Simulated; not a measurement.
# Cu2La2Se2O2Na2S6, PBE: a self-consistent calculation at fixed positions

Program: an electronic-structure code (development build), plane waves with its own PAW datasets. The cell is a stack of two films. It was generated, and needn't be a real material.

## Input

Lengths are in Å, energies in eV and positions fractional. Keys for the starting density, mixing and convergence are left out.

```yaml
crystal:
  lattice:
    - [4.02092, -0.011743, -0.002814]
    - [-0.026079, 8.944, -0.006938]
    - [-0.007263, -0.008062, 10.414804]
  atoms:
    - { symbol: Cu, position: [0.176718, 0.574531, 0.304211], spin: 1.0 }
    - { symbol: Cu, position: [0.657412, 0.570812, 0.100018], spin: 1.0 }
    - { symbol: La, position: [0.664942, 0.210796, 0.295996] }
    - { symbol: La, position: [0.181083, 0.91812, 0.101928] }
    - { symbol: Se, position: [0.695881, 0.751581, 0.282191] }
    - { symbol: Se, position: [0.161875, 0.394596, 0.095939] }
    - { symbol: O, position: [0.191787, 0.066788, 0.296501] }
    - { symbol: O, position: [0.686736, 0.08767, 0.106748] }
    - { symbol: Na, position: [0.19188, 0.153161, 0.904552] }
    - { symbol: Na, position: [0.698143, 0.87164, 0.619524] }
    - { symbol: S, position: [0.225515, 0.723983, 0.488943] }
    - { symbol: S, position: [0.702187, 0.383308, 0.519487] }
    - { symbol: S, position: [0.196773, 0.088163, 0.636487] }
    - { symbol: S, position: [0.7165, 0.913181, 0.896308] }
    - { symbol: S, position: [0.199443, 0.681968, 0.700535] }
    - { symbol: S, position: [0.6927, 0.339816, 0.828451] }
kpoints:
  mp_grid: { grid: [5, 2, 2], shift: [0.5, 0.5, 0.5] }
magnetization:
  spin_polarized: true
scf:
  occupations: { method: fermi_dirac }
hamiltonian:
  pseudopotentials: { kind: paw }
  xc: pbe
basis:
  ecutwfc: 420
```

## Result

- Free energy: -46212.1602 eV per cell, -2888.2600 eV per atom (its zero depends on the PAW datasets)
- Energy extrapolated to zero smearing: -46211.9656 eV per cell
- Valence electrons: 158
- k-points at the start of the run: 10
- Spin: collinear
- Total spin moment of the cell: about 4.3 μB

Electrons near each atom are the smooth valence density's integral over a sphere (radii in Å: Cu 1.40, La 1.40, Se 1.40, O 0.95, Na 1.40, S 1.32). The spheres may overlap, only waves up to 11 Å⁻¹ are summed, and the values aren't ionic charges. The spin moments are the program's own, from other spheres that don't overlap.

| Atom | Electrons | Spin moment, μB |
|---|---|---|
| Cu 1 | 18.32 | 0.04 |
| Cu 2 | 18.25 | 0.02 |
| La 3 | 8.29 | 0.01 |
| La 4 | 8.23 | 0.01 |
| Se 5 | 15.00 | 0.01 |
| Se 6 | 14.93 | 0.06 |
| O 7 | 5.60 | 0.04 |
| O 8 | 5.57 | 0.00 |
| Na 9 | 8.35 | 0.01 |
| Na 10 | 8.37 | 0.01 |
| S 11 | 5.17 | 0.08 |
| S 12 | 4.93 | 0.77 |
| S 13 | 4.89 | 1.07 |
| S 14 | 5.14 | 0.03 |
| S 15 | 5.03 | 0.12 |
| S 16 | 4.85 | 1.03 |

Long-wave Fourier components of the smooth valence density, as its integral over the cell times exp(-iG·r), in electrons:

| h k l | d, Å | Re | Im |
|---|---|---|---|
| 0 0 1 | 10.415 | 17.8 | -47.7 |
| 0 1 0 | 8.944 | -13.7 | 13.1 |
| 0 1 -1 | 6.790 | -17.2 | -37.7 |
| 0 1 1 | 6.780 | 6.91 | 10.1 |
| 0 0 2 | 5.207 | -16.8 | -18.4 |
| 0 1 -2 | 4.503 | -3.69 | -19.0 |
| 0 1 2 | 4.497 | 6.76 | -4.99 |
| 0 2 0 | 4.472 | 7.02 | -15.5 |
| 0 2 -1 | 4.112 | 37.1 | 9.34 |
| 0 2 1 | 4.107 | -3.63 | -8.04 |
| 1 0 0 | 4.021 | 0.08 | 0.03 |
| 1 0 -1 | 3.753 | 0.46 | 1.62 |
| 1 0 1 | 3.749 | -1.70 | 1.03 |
| 1 -1 0 | 3.675 | 11.4 | 10.3 |

This state isn't known to be the ground state.
